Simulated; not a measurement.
# I2Tm2O2Pd2Mn6N2, PBE: a self-consistent calculation at fixed positions

Program: an electronic-structure code (development build), plane waves with its own PAW datasets. The cell is a stack of two films. It was generated, and needn't be a real material.

## Input

Lengths are in Å, energies in eV and positions fractional. Keys for the starting density, mixing and convergence are left out.

```yaml
crystal:
  lattice:
    - [3.962264, 0.026157, 0.057391]
    - [-0.026157, -3.981774, 0.001137]
    - [0.258197, -0.005116, 18.041486]
  atoms:
    - { symbol: I, position: [0.118194, 0.43796, 0.095722] }
    - { symbol: I, position: [0.614982, 0.919119, 0.416899] }
    - { symbol: Tm, position: [0.095784, 0.431177, 0.315627] }
    - { symbol: Tm, position: [0.61281, 0.936831, 0.184965] }
    - { symbol: O, position: [0.609287, 0.44042, 0.253479] }
    - { symbol: O, position: [0.129351, 0.910058, 0.251597] }
    - { symbol: Pd, position: [0.526501, 0.622195, 0.593208] }
    - { symbol: Pd, position: [0.561997, 0.631388, 0.820658] }
    - { symbol: Mn, position: [0.064125, 0.131105, 0.59197] }
    - { symbol: Mn, position: [0.058481, 0.10381, 0.822649] }
    - { symbol: Mn, position: [0.054287, 0.625393, 0.706679] }
    - { symbol: Mn, position: [0.043291, 0.624128, 0.935089] }
    - { symbol: Mn, position: [0.580829, 0.118115, 0.702986] }
    - { symbol: Mn, position: [0.561798, 0.127432, 0.93903] }
    - { symbol: "N", position: [0.04214, 0.112748, 0.706332] }
    - { symbol: "N", position: [0.071399, 0.114733, 0.942292] }
kpoints:
  mp_grid: { grid: [5, 5, 1], shift: [0.5, 0.0, 0.0] }
magnetization:
  spin_polarized: false
scf:
  occupations: { method: fermi_dirac }
  lower_state_search: "off"
hamiltonian:
  pseudopotentials: { kind: paw }
  xc: pbe
basis:
  ecutwfc: 420
```

## Result

- Free energy: -80092.7637 eV per cell, -5005.7977 eV per atom (its zero depends on the PAW datasets)
- Energy extrapolated to zero smearing: -80091.9410 eV per cell
- Valence electrons: 228
- k-points at the start of the run: 13
- Spin: not polarised

Electrons near each atom are the smooth valence density's integral over a sphere (radii in Å: I 1.40, Tm 1.40, O 0.95, Pd 1.40, Mn 1.40, N 1.02). The spheres may overlap, only waves up to 11 Å⁻¹ are summed, and the values aren't ionic charges.

| Atom | Electrons |
|---|---|
| I 1 | 15.15 |
| I 2 | 15.10 |
| Tm 3 | 20.90 |
| Tm 4 | 20.89 |
| O 5 | 5.66 |
| O 6 | 5.67 |
| Pd 7 | 17.13 |
| Pd 8 | 17.19 |
| Mn 9 | 14.19 |
| Mn 10 | 14.40 |
| Mn 11 | 14.69 |
| Mn 12 | 14.57 |
| Mn 13 | 14.81 |
| Mn 14 | 14.56 |
| N 15 | 5.02 |
| N 16 | 4.89 |

Long-wave Fourier components of the smooth valence density, as its integral over the cell times exp(-iG·r), in electrons:

| h k l | d, Å | Re | Im |
|---|---|---|---|
| 0 0 1 | 18.036 | 8.30 | 22.3 |
| 0 0 2 | 9.018 | -39.3 | 0.82 |
| 0 0 3 | 6.012 | 9.34 | 26.8 |
| 0 0 4 | 4.509 | -20.5 | 11.3 |
| 0 1 0 | 3.982 | 3.44 | 0.69 |
| 1 0 0 | 3.961 | 4.65 | -0.05 |
| 1 0 1 | 3.892 | 8.51 | -1.68 |
| 0 1 1 | 3.889 | -2.01 | -0.56 |
| 0 1 -1 | 3.887 | -2.51 | -8.75 |
| 1 0 -1 | 3.845 | 8.21 | -5.39 |
| 1 0 2 | 3.666 | -3.42 | 4.77 |
| 0 1 2 | 3.643 | 0.63 | -4.54 |
| 0 1 -2 | 3.641 | 0.65 | 1.34 |
| 0 0 5 | 3.607 | 4.84 | 17.4 |

This state isn't known to be the ground state.
